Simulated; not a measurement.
# PdAlF5, a composed functional +U: a self-consistent calculation at fixed positions

Program: an electronic-structure code (development build), plane waves with its own PAW datasets. The cell is a crystal's, with a point defect. It was generated, and needn't be a real material.

## Input

Lengths are in Å, energies in eV and positions fractional. Keys for the starting density, mixing and convergence are left out.

```yaml
crystal:
  lattice:
    - [0.001514, -0.000219, 3.590474]
    - [3.748724, -3.131675, 1.797008]
    - [3.742868, 3.126473, -1.793847]
  atoms:
    - { symbol: Pd, position: [0.992887, 0.002374, 0.012059] }
    - { symbol: Al, position: [0.006106, 0.517846, 0.49008] }
    - { symbol: F, position: [0.990694, 0.743464, 0.746082] }
    - { symbol: F, position: [0.988748, 0.24461, 0.253367] }
    - { symbol: F, position: [0.527811, 0.488061, 0.505222] }
    - { symbol: F, position: [0.696403, 0.785815, 0.184531] }
    - { symbol: F, position: [0.277357, 0.217183, 0.795563] }
kpoints:
  mp_grid: { grid: [6, 4, 4], shift: [0.5, 0.0, 0.0] }
magnetization:
  spin_polarized: false
scf:
  occupations: { method: fermi_dirac, width: 0.1091 }
  lower_state_search: "off"
hamiltonian:
  pseudopotentials: { kind: paw }
  xc: { exchange: { rpbe: 0.87, slater: 0.13 }, correlation: pbesol }
  hubbard:
    projectors: all-electron-ortho-atomic
    sites: [{ species: Pd, l: d, u_eff: 3.53 }]
basis:
  ecutwfc: 420
```

## Result

- Free energy: -11545.9664 eV per cell, -1649.4238 eV per atom (its zero depends on the PAW datasets)
- Energy extrapolated to zero smearing: -11545.9647 eV per cell
- Valence electrons: 56
- k-points at the start of the run: 48
- Spin: not polarised

Electrons near each atom are the smooth valence density's integral over a sphere (radii in Å: Pd 1.40, Al 1.40, F 0.96). The spheres may overlap, only waves up to 11 Å⁻¹ are summed, and the values aren't ionic charges.

| Atom | Electrons |
|---|---|
| Pd 1 | 17.53 |
| Al 2 | 4.17 |
| F 3 | 6.79 |
| F 4 | 6.83 |
| F 5 | 6.83 |
| F 6 | 6.78 |
| F 7 | 6.75 |

Eigenvalues of the Hubbard occupation matrices (for one spin):

- Pd 1 4d: 0.30 0.99 0.99 0.99 0.99

Long-wave Fourier components of the smooth valence density, as its integral over the cell times exp(-iG·r), in electrons:

| h k l | d, Å | Re | Im |
|---|---|---|---|
| 0 1 0 | 4.806 | 9.78 | -0.60 |
| 0 0 1 | 4.800 | 11.1 | -0.65 |
| 0 1 1 | 3.746 | 19.9 | -0.84 |
| 1 1 0 | 3.239 | 6.03 | -0.95 |
| 1 0 -1 | 3.237 | 5.57 | 0.43 |
| 0 1 -1 | 3.129 | 19.4 | 2.32 |
| 1 1 -1 | 3.114 | 14.3 | 2.65 |
| 1 0 0 | 3.114 | 15.0 | 1.96 |
| 0 2 0 | 2.403 | -3.89 | -0.17 |
| 0 0 2 | 2.400 | -2.60 | -2.69 |
| 1 2 0 | 2.397 | -6.21 | -1.20 |
| 1 1 1 | 2.395 | -8.11 | -1.30 |
| 1 -1 -1 | 2.395 | -5.76 | 2.05 |
| 1 0 -2 | 2.393 | -8.81 | 1.99 |

This state isn't known to be the ground state.
